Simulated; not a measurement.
# P8Si4, r2SCAN: a self-consistent calculation at fixed positions

Program: an electronic-structure code (development build), plane waves with its own PAW datasets. The cell matches entry 4344315 of the Crystallography Open Database, at 1.006 times its volume per atom.

## Input

Lengths are in Å, energies in eV and positions fractional. Keys for the starting density, mixing and convergence are left out.

```yaml
crystal:
  lattice:
    - [5.692799, 0.0, 0.0]
    - [0.0, 5.692799, 0.0]
    - [0.0, 0.0, 5.692799]
  atoms:
    - { symbol: P, position: [0.39047, 0.39047, 0.39047] }
    - { symbol: P, position: [0.10953, 0.60953, 0.89047] }
    - { symbol: P, position: [0.89047, 0.10953, 0.60953] }
    - { symbol: P, position: [0.60953, 0.89047, 0.10953] }
    - { symbol: P, position: [0.60953, 0.60953, 0.60953] }
    - { symbol: P, position: [0.89047, 0.39047, 0.10953] }
    - { symbol: P, position: [0.10953, 0.89047, 0.39047] }
    - { symbol: P, position: [0.39047, 0.10953, 0.89047] }
    - { symbol: Si, position: [0.0, 0.0, 0.0] }
    - { symbol: Si, position: [0.5, 0.0, 0.5] }
    - { symbol: Si, position: [0.5, 0.5, 0.0] }
    - { symbol: Si, position: [0.0, 0.5, 0.5] }
kpoints:
  mp_grid: { grid: [3, 3, 3], shift: [0.0, 0.0, 0.0] }
magnetization:
  spin_polarized: false
scf:
  occupations: { method: fermi_dirac }
  lower_state_search: "off"
hamiltonian:
  pseudopotentials: { kind: paw }
  xc: r2scan
basis:
  ecutwfc: 500
```

## Result

- Free energy: -8631.2605 eV per cell, -719.2717 eV per atom (its zero depends on the PAW datasets)
- Energy extrapolated to zero smearing: -8631.2143 eV per cell
- Valence electrons: 56
- k-points at the start of the run: 4
- Spin: not polarised

Electrons near each atom are the smooth valence density's integral over a sphere (radii in Å: P 1.39, Si 1.40). The spheres may overlap, only waves up to 11 Å⁻¹ are summed, and the values aren't ionic charges.

| Atom | Electrons |
|---|---|
| P 1 | 4.88 |
| P 2 | 4.88 |
| P 3 | 4.88 |
| P 4 | 4.88 |
| P 5 | 4.88 |
| P 6 | 4.88 |
| P 7 | 4.88 |
| P 8 | 4.88 |
| Si 9 | 3.70 |
| Si 10 | 3.70 |
| Si 11 | 3.70 |
| Si 12 | 3.70 |

Long-wave Fourier components of the smooth valence density, as its integral over the cell times exp(-iG·r), in electrons:

| h k l | d, Å | Re | Im |
|---|---|---|---|
| 1 1 1 | 3.287 | -2.49 | 0.00 |
| 1 1 -1 | 3.287 | -2.49 | 0.00 |
| 1 -1 1 | 3.287 | -2.49 | 0.00 |
| 1 -1 -1 | 3.287 | -2.49 | 0.00 |
| 0 0 2 | 2.846 | 6.10 | 0.00 |
| 0 2 0 | 2.846 | 6.10 | 0.00 |
| 2 0 0 | 2.846 | 6.10 | 0.00 |
| 0 2 1 | 2.546 | 5.80 | 0.00 |
| 0 2 -1 | 2.546 | -5.80 | 0.00 |
| 1 0 2 | 2.546 | 5.80 | 0.00 |
| 1 0 -2 | 2.546 | -5.80 | 0.00 |
| 2 1 0 | 2.546 | 5.80 | 0.00 |
| 2 -1 0 | 2.546 | -5.80 | 0.00 |
| 1 1 2 | 2.324 | -3.22 | 0.00 |

This state isn't known to be the ground state.
